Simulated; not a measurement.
# YPb2Ge2, PBE: a self-consistent calculation at fixed positions

Program: an electronic-structure code (development build), plane waves with its own PAW datasets. The cell is a known structure type with other elements put in, at an estimated volume. It was generated, and needn't be a real material.

## Input

Lengths are in Å, energies in eV and positions fractional. Keys for the starting density, mixing and convergence are left out.

```yaml
crystal:
  lattice:
    - [0.0, 4.547706, 0.0]
    - [4.547706, 0.0, 0.0]
    - [2.273853, 2.273853, -5.561115]
  atoms:
    - { symbol: "Y", position: [0.0, 0.0, 0.0] }
    - { symbol: Pb, position: [0.75, 0.25, 0.5] }
    - { symbol: Pb, position: [0.25, 0.75, 0.5] }
    - { symbol: Ge, position: [0.375, 0.375, 0.25] }
    - { symbol: Ge, position: [0.625, 0.625, 0.75] }
kpoints:
  mp_grid: { grid: [4, 4, 3], shift: [0.0, 0.0, 0.5] }
magnetization:
  spin_polarized: false
scf:
  occupations: { method: fermi_dirac }
  lower_state_search: "off"
hamiltonian:
  pseudopotentials: { kind: paw }
  xc: pbe
basis:
  ecutwfc: 420
```

## Result

- Free energy: -36248.8201 eV per cell, -7249.7640 eV per atom (its zero depends on the PAW datasets)
- Energy extrapolated to zero smearing: -36248.7732 eV per cell
- Valence electrons: 67
- k-points at the start of the run: 17
- Spin: not polarised

Electrons near each atom are the smooth valence density's integral over a sphere (radii in Å: Y 1.40, Pb 1.40, Ge 1.40). The spheres may overlap, only waves up to 11 Å⁻¹ are summed, and the values aren't ionic charges.

| Atom | Electrons |
|---|---|
| Y 1 | 8.73 |
| Pb 2 | 12.38 |
| Pb 3 | 12.38 |
| Ge 4 | 13.13 |
| Ge 5 | 13.13 |

Long-wave Fourier components of the smooth valence density, as its integral over the cell times exp(-iG·r), in electrons:

| h k l | d, Å | Re | Im |
|---|---|---|---|
| 0 0 1 | 5.561 | -14.3 | 0.00 |
| 0 1 0 | 4.209 | -9.00 | 0.00 |
| 0 1 1 | 4.209 | -9.00 | 0.00 |
| 1 0 0 | 4.209 | -9.00 | 0.00 |
| 1 0 1 | 4.209 | -9.00 | 0.00 |
| 1 1 1 | 3.216 | 9.61 | 0.00 |
| 1 -1 0 | 3.216 | 9.65 | 0.00 |
| 0 1 2 | 2.873 | 18.2 | 0.00 |
| 0 1 -1 | 2.873 | 18.3 | 0.00 |
| 1 0 2 | 2.873 | 18.2 | 0.00 |
| 1 0 -1 | 2.873 | 18.3 | 0.00 |
| 1 1 0 | 2.784 | 18.5 | 0.00 |
| 1 1 2 | 2.784 | 18.5 | 0.00 |
| 1 -1 1 | 2.784 | 18.5 | 0.00 |

This state isn't known to be the ground state.
